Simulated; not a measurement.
# VSc, r2SCAN: a self-consistent calculation at fixed positions

Program: an electronic-structure code (development build), plane waves with its own PAW datasets. The cell is a known structure type with other elements put in, at an estimated volume. It was generated, and needn't be a real material.

## Input

Lengths are in Å, energies in eV and positions fractional. Keys for the starting density, mixing and convergence are left out.

```yaml
crystal:
  lattice:
    - [3.345492, 0.0, 0.0]
    - [0.0, 3.345492, 0.0]
    - [0.0, 0.0, 3.345492]
  atoms:
    - { symbol: V, position: [0.5, 0.5, 0.5] }
    - { symbol: Sc, position: [0.0, 0.0, 0.0] }
kpoints:
  mp_grid: { grid: [5, 5, 5], shift: [0.0, 0.0, 0.0] }
magnetization:
  spin_polarized: false
scf:
  occupations: { method: methfessel_paxton, width: 0.068 }
  lower_state_search: "off"
hamiltonian:
  pseudopotentials: { kind: paw }
  xc: r2scan
basis:
  ecutwfc: 500
```

## Result

- Free energy: -5056.4616 eV per cell, -2528.2308 eV per atom (its zero depends on the PAW datasets)
- Energy extrapolated to zero smearing: -5056.4606 eV per cell
- Valence electrons: 24
- k-points at the start of the run: 10
- Spin: not polarised

Electrons near each atom are the smooth valence density's integral over a sphere (radii in Å: V 1.40, Sc 1.40). The spheres may overlap, only waves up to 11 Å⁻¹ are summed, and the values aren't ionic charges.

| Atom | Electrons |
|---|---|
| V 1 | 11.96 |
| Sc 2 | 9.67 |

Long-wave Fourier components of the smooth valence density, as its integral over the cell times exp(-iG·r), in electrons:

| h k l | d, Å | Re | Im |
|---|---|---|---|
| 0 0 1 | 3.345 | -2.04 | 0.00 |
| 0 1 0 | 3.345 | -2.04 | 0.00 |
| 1 0 0 | 3.345 | -2.04 | 0.00 |
| 0 1 1 | 2.366 | 11.7 | 0.00 |
| 0 1 -1 | 2.366 | 11.7 | 0.00 |
| 1 0 1 | 2.366 | 11.7 | 0.00 |
| 1 0 -1 | 2.366 | 11.7 | 0.00 |
| 1 1 0 | 2.366 | 11.7 | 0.00 |
| 1 -1 0 | 2.366 | 11.7 | 0.00 |
| 1 1 1 | 1.931 | -1.52 | 0.00 |
| 1 1 -1 | 1.931 | -1.52 | 0.00 |
| 1 -1 1 | 1.931 | -1.52 | 0.00 |
| 1 -1 -1 | 1.931 | -1.52 | 0.00 |
| 0 0 2 | 1.673 | 7.67 | 0.00 |

This state isn't known to be the ground state.
